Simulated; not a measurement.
# Lu2Cl2O3H4, r2SCAN with spin-orbit coupling: a self-consistent calculation at fixed positions

Program: an electronic-structure code (development build), plane waves with its own PAW datasets. The cell is a crystal's, with a point defect. It was generated, and needn't be a real material.

## Input

Lengths are in Å, energies in eV and positions fractional. Keys for the starting density, mixing and convergence are left out.

```yaml
crystal:
  lattice:
    - [5.97571, 0.000188, 0.008891]
    - [0.000107, 3.388895, -0.006544]
    - [-1.620475, -0.011843, 6.143162]
  atoms:
    - { symbol: Lu, position: [0.2762, 0.251551, 0.101926] }
    - { symbol: Lu, position: [0.712148, 0.741958, 0.890012] }
    - { symbol: Cl, position: [0.221753, 0.732133, 0.426857] }
    - { symbol: Cl, position: [0.769878, 0.229083, 0.595289] }
    - { symbol: O, position: [0.906374, 0.262312, 0.089194] }
    - { symbol: H, position: [0.12222, 0.747017, 0.763998] }
    - { symbol: H, position: [0.890086, 0.264348, 0.235942] }
    - { symbol: O, position: [0.546988, 0.723383, 0.154221] }
    - { symbol: O, position: [0.462996, 0.256148, 0.842735] }
    - { symbol: H, position: [0.654992, 0.757205, 0.312792] }
    - { symbol: H, position: [0.35821, 0.26124, 0.69232] }
kpoints:
  mp_grid: { grid: [3, 5, 3], shift: [0.0, 0.5, 0.0] }
magnetization:
  noncollinear: true
  spin_orbit: true
scf:
  occupations: { method: fermi_dirac }
hamiltonian:
  pseudopotentials: { kind: paw_fr }
  xc: r2scan
total_charge: -1
basis:
  ecutwfc: 500
```

## Result

- Free energy: -33373.6285 eV per cell, -3033.9662 eV per atom (its zero depends on the PAW datasets)
- Energy extrapolated to zero smearing: -33373.5988 eV per cell
- Valence electrons: 87
- k-points at the start of the run: 23
- Spin: spinor wavefunctions, with every site's spin moment under 0.01 μB

Electrons near each atom are the smooth valence density's integral over a sphere (radii in Å: Lu 1.40, Cl 1.28, O 0.95, H 0.66). The spheres may overlap, only waves up to 11 Å⁻¹ are summed, and the values aren't ionic charges.

| Atom | Electrons |
|---|---|
| Lu 1 | 23.14 |
| Lu 2 | 23.26 |
| Cl 3 | 6.36 |
| Cl 4 | 6.39 |
| O 5 | 6.00 |
| H 6 | 0.60 |
| H 7 | 1.07 |
| O 8 | 5.92 |
| O 9 | 5.99 |
| H 10 | 0.86 |
| H 11 | 0.97 |

Long-wave Fourier components of the smooth valence density, as its integral over the cell times exp(-iG·r), in electrons:

| h k l | d, Å | Re | Im |
|---|---|---|---|
| 0 0 1 | 6.146 | 35.6 | -1.14 |
| 1 0 0 | 5.780 | -12.8 | 2.90 |
| 1 0 -1 | 4.872 | 15.2 | 5.69 |
| 1 0 1 | 3.761 | -31.0 | -1.35 |
| 0 1 0 | 3.389 | -2.49 | -4.48 |
| 0 0 2 | 3.073 | 8.33 | -4.24 |
| 1 0 -2 | 3.053 | 26.2 | 3.27 |
| 0 1 -1 | 2.972 | 11.2 | -5.08 |
| 0 1 1 | 2.963 | -14.5 | -3.79 |
| 1 -1 0 | 2.925 | 27.0 | 4.13 |
| 1 1 0 | 2.922 | -25.4 | -4.49 |
| 2 0 -1 | 2.916 | -19.2 | 2.93 |
| 2 0 0 | 2.890 | -28.2 | 0.65 |
| 1 1 -1 | 2.785 | -23.6 | -4.33 |

This state isn't known to be the ground state.
